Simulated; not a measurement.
# Y2O2Br2, PBE: a self-consistent calculation at fixed positions

Program: an electronic-structure code (development build), plane waves with its own PAW datasets. The cell is a known structure type with other elements put in, at an estimated volume. It was generated, and needn't be a real material.

## Input

Lengths are in Å, energies in eV and positions fractional. Keys for the starting density, mixing and convergence are left out.

```yaml
crystal:
  lattice:
    - [4.004834, 0.0, 0.0]
    - [0.0, 4.004834, 0.0]
    - [0.0, 0.0, 6.769123]
  atoms:
    - { symbol: "Y", position: [0.0, 0.5, 0.18] }
    - { symbol: "Y", position: [0.5, 0.0, 0.82] }
    - { symbol: O, position: [0.0, 0.0, 0.0] }
    - { symbol: O, position: [0.5, 0.5, 0.0] }
    - { symbol: Br, position: [0.0, 0.5, 0.64] }
    - { symbol: Br, position: [0.5, 0.0, 0.36] }
kpoints:
  mp_grid: { grid: [5, 5, 3], shift: [0.5, 0.5, 0.0] }
magnetization:
  spin_polarized: false
scf:
  occupations: { method: cold, width: 0.0258 }
  lower_state_search: "off"
hamiltonian:
  pseudopotentials: { kind: paw }
  xc: pbe
basis:
  ecutwfc: 420
```

## Result

- Free energy: -14410.2741 eV per cell, -2401.7124 eV per atom (its zero depends on the PAW datasets)
- Energy extrapolated to zero smearing: -14410.2741 eV per cell
- Valence electrons: 48
- k-points at the start of the run: 12
- Spin: not polarised

Electrons near each atom are the smooth valence density's integral over a sphere (radii in Å: Y 1.40, O 0.95, Br 1.40). The spheres may overlap, only waves up to 11 Å⁻¹ are summed, and the values aren't ionic charges.

| Atom | Electrons |
|---|---|
| Y 1 | 8.84 |
| Y 2 | 8.84 |
| O 3 | 5.69 |
| O 4 | 5.69 |
| Br 5 | 6.19 |
| Br 6 | 6.19 |

Long-wave Fourier components of the smooth valence density, as its integral over the cell times exp(-iG·r), in electrons:

| h k l | d, Å | Re | Im |
|---|---|---|---|
| 0 0 1 | 6.769 | 11.9 | 0.00 |
| 0 1 1 | 3.447 | 0.00 | 5.34 |
| 0 1 -1 | 3.447 | 0.00 | -5.34 |
| 1 0 1 | 3.447 | 0.00 | -5.34 |
| 1 0 -1 | 3.447 | 0.00 | 5.34 |
| 0 0 2 | 3.385 | 1.04 | 0.00 |
| 1 1 0 | 2.832 | -6.15 | 0.00 |
| 1 -1 0 | 2.832 | -6.15 | 0.00 |
| 1 1 1 | 2.612 | 7.24 | 0.00 |
| 1 1 -1 | 2.612 | 7.24 | 0.00 |
| 1 -1 1 | 2.612 | 7.24 | 0.00 |
| 1 -1 -1 | 2.612 | 7.24 | 0.00 |
| 0 1 2 | 2.585 | 0.00 | 10.9 |
| 0 1 -2 | 2.585 | 0.00 | -10.9 |

This state isn't known to be the ground state.
